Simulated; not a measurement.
# Si2Cr2U, r2SCAN +U: a self-consistent calculation at fixed positions

Program: an electronic-structure code (development build), plane waves with its own PAW datasets. The cell matches entry 1532855 of the Crystallography Open Database, at 1.010 times its volume per atom.

## Input

Lengths are in Å, energies in eV and positions fractional. Keys for the starting density, mixing and convergence are left out.

```yaml
crystal:
  lattice:
    - [-1.96271034, 1.96271034, 5.27017571]
    - [1.96271034, -1.96271034, 5.27017571]
    - [1.96271034, 1.96271034, -5.27017571]
  atoms:
    - { symbol: Si, position: [0.38631, 0.38631, 0.0], spin: 0.0 }
    - { symbol: Si, position: [0.61369, 0.61369, 0.0], spin: 0.0 }
    - { symbol: Cr, position: [0.75, 0.25, 0.5], spin: 3.0 }
    - { symbol: Cr, position: [0.25, 0.75, 0.5], spin: 3.0 }
    - { symbol: U, position: [0.0, 0.0, 0.0], spin: 2.0 }
kpoints:
  mp_grid: { grid: [5, 5, 6], shift: [0.0, 0.0, 0.0] }
magnetization:
  spin_polarized: true
scf:
  occupations: { method: tetrahedron }
hamiltonian:
  pseudopotentials: { kind: paw }
  xc: r2scan
  hubbard:
    projectors: all-electron-ortho-atomic
    sites:
      - { species: Cr, l: d, u_eff: 2.32 }
      - { species: U, l: f, u_eff: 4.36 }
basis:
  ecutwfc: 500
```

## Result

- Free energy: -22140.2486 eV per cell, -4428.0497 eV per atom (its zero depends on the PAW datasets)
- Valence electrons: 50
- k-points at the start of the run: 76 (the crystal's symmetry wasn't imposed)
- Spin: collinear
- Total spin moment of the cell: about 2.7 μB

Electrons near each atom are the smooth valence density's integral over a sphere (radii in Å: Si 1.40, Cr 1.40, U 1.40). The spheres may overlap, only waves up to 11 Å⁻¹ are summed, and the values aren't ionic charges. The spin moments are the program's own, from other spheres that don't overlap.

| Atom | Electrons | Spin moment, μB |
|---|---|---|
| Si 1 | 3.88 | -0.03 |
| Si 2 | 3.88 | -0.03 |
| Cr 3 | 13.61 | 3.29 |
| Cr 4 | 13.60 | -3.37 |
| U 5 | 11.01 | 2.62 |

Long-wave Fourier components of the smooth valence density, as the integral over the cell of the density times exp(-iG·r), in electrons:

| h k l | d, Å | Re | Im |
|---|---|---|---|
| 1 1 -1 | 5.270 | -13.3 | 0.00 |
| 0 1 0 | 3.679 | 4.70 | -0.01 |
| 0 1 -1 | 3.679 | 4.70 | 0.01 |
| 1 0 0 | 3.679 | 4.70 | 0.01 |
| 1 0 -1 | 3.679 | 4.70 | 0.00 |
| 0 0 1 | 2.776 | -11.3 | 0.00 |
| 1 -1 0 | 2.776 | -11.3 | 0.00 |
| 2 2 -2 | 2.635 | 20.1 | 0.00 |
| 1 2 -2 | 2.618 | 5.12 | 0.00 |
| 1 2 -1 | 2.618 | 5.12 | 0.00 |
| 2 1 -1 | 2.618 | 5.12 | 0.00 |
| 2 1 -2 | 2.618 | 5.12 | 0.00 |
| 0 2 -1 | 2.456 | 20.1 | 0.00 |
| 1 1 0 | 2.456 | 20.0 | 0.00 |

This state isn't known to be the ground state. An open f shell has many self-consistent states, and a run often ends in a higher one.
